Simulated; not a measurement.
# Ba2Mo2O8, PBE: a self-consistent calculation at fixed positions

Program: an electronic-structure code (development build), plane waves with its own PAW datasets. The cell matches entry 2300459 of the Crystallography Open Database, at 1.038 times its volume per atom.

## Input

Lengths are in Å, energies in eV and positions fractional. Keys for the starting density, mixing and convergence are left out.

```yaml
crystal:
  lattice:
    - [0.0, 5.653898, 0.0]
    - [5.653898, 0.0, 0.0]
    - [2.826949, 2.826949, -6.493952]
  atoms:
    - { symbol: Ba, position: [0.875, 0.625, 0.75] }
    - { symbol: Ba, position: [0.125, 0.375, 0.25] }
    - { symbol: Mo, position: [0.375, 0.125, 0.75] }
    - { symbol: Mo, position: [0.625, 0.875, 0.25] }
    - { symbol: O, position: [0.18532, 0.27827, 0.90008] }
    - { symbol: O, position: [0.77827, 0.9146, 0.40008] }
    - { symbol: O, position: [0.4146, 0.82165, 0.90008] }
    - { symbol: O, position: [0.32165, 0.68532, 0.40008] }
    - { symbol: O, position: [0.81468, 0.72173, 0.09992] }
    - { symbol: O, position: [0.22173, 0.0854, 0.59992] }
    - { symbol: O, position: [0.5854, 0.17835, 0.09992] }
    - { symbol: O, position: [0.67835, 0.31468, 0.59992] }
kpoints:
  mp_grid: { grid: [4, 4, 3], shift: [0.0, 0.0, 0.5] }
magnetization:
  spin_polarized: false
scf:
  occupations: { method: fermi_dirac }
  lower_state_search: "off"
hamiltonian:
  pseudopotentials: { kind: paw }
  xc: pbe
basis:
  ecutwfc: 420
```

## Result

- Free energy: -26361.5386 eV per cell, -2196.7949 eV per atom (its zero depends on the PAW datasets)
- Energy extrapolated to zero smearing: -26361.5386 eV per cell
- Valence electrons: 96
- k-points at the start of the run: 26
- Spin: not polarised

Electrons near each atom are the smooth valence density's integral over a sphere (radii in Å: Ba 1.40, Mo 1.40, O 0.95). The spheres may overlap, only waves up to 11 Å⁻¹ are summed, and the values aren't ionic charges.

| Atom | Electrons |
|---|---|
| Ba 1 | 7.33 |
| Ba 2 | 7.33 |
| Mo 3 | 14.77 |
| Mo 4 | 14.77 |
| O 5 | 5.77 |
| O 6 | 5.77 |
| O 7 | 5.77 |
| O 8 | 5.77 |
| O 9 | 5.77 |
| O 10 | 5.77 |
| O 11 | 5.77 |
| O 12 | 5.77 |

Long-wave Fourier components of the smooth valence density, as its integral over the cell times exp(-iG·r), in electrons:

| h k l | d, Å | Re | Im |
|---|---|---|---|
| 0 1 0 | 5.184 | 14.1 | 0.00 |
| 0 1 1 | 5.184 | 14.1 | 0.00 |
| 1 0 0 | 5.184 | -14.1 | 0.00 |
| 1 0 1 | 5.184 | 14.1 | 0.00 |
| 0 1 2 | 3.437 | -16.2 | 0.00 |
| 0 1 -1 | 3.437 | -16.2 | 0.00 |
| 1 0 2 | 3.437 | 16.2 | 0.00 |
| 1 0 -1 | 3.437 | -16.2 | 0.00 |
| 1 1 0 | 3.405 | -27.6 | 0.00 |
| 1 1 2 | 3.405 | 27.6 | 0.00 |
| 1 -1 1 | 3.405 | 27.6 | 0.00 |
| 1 -1 -1 | 3.405 | -27.6 | 0.00 |
| 0 0 2 | 3.247 | -12.3 | 0.00 |
| 0 2 1 | 2.827 | 5.91 | 0.00 |

This state isn't known to be the ground state.
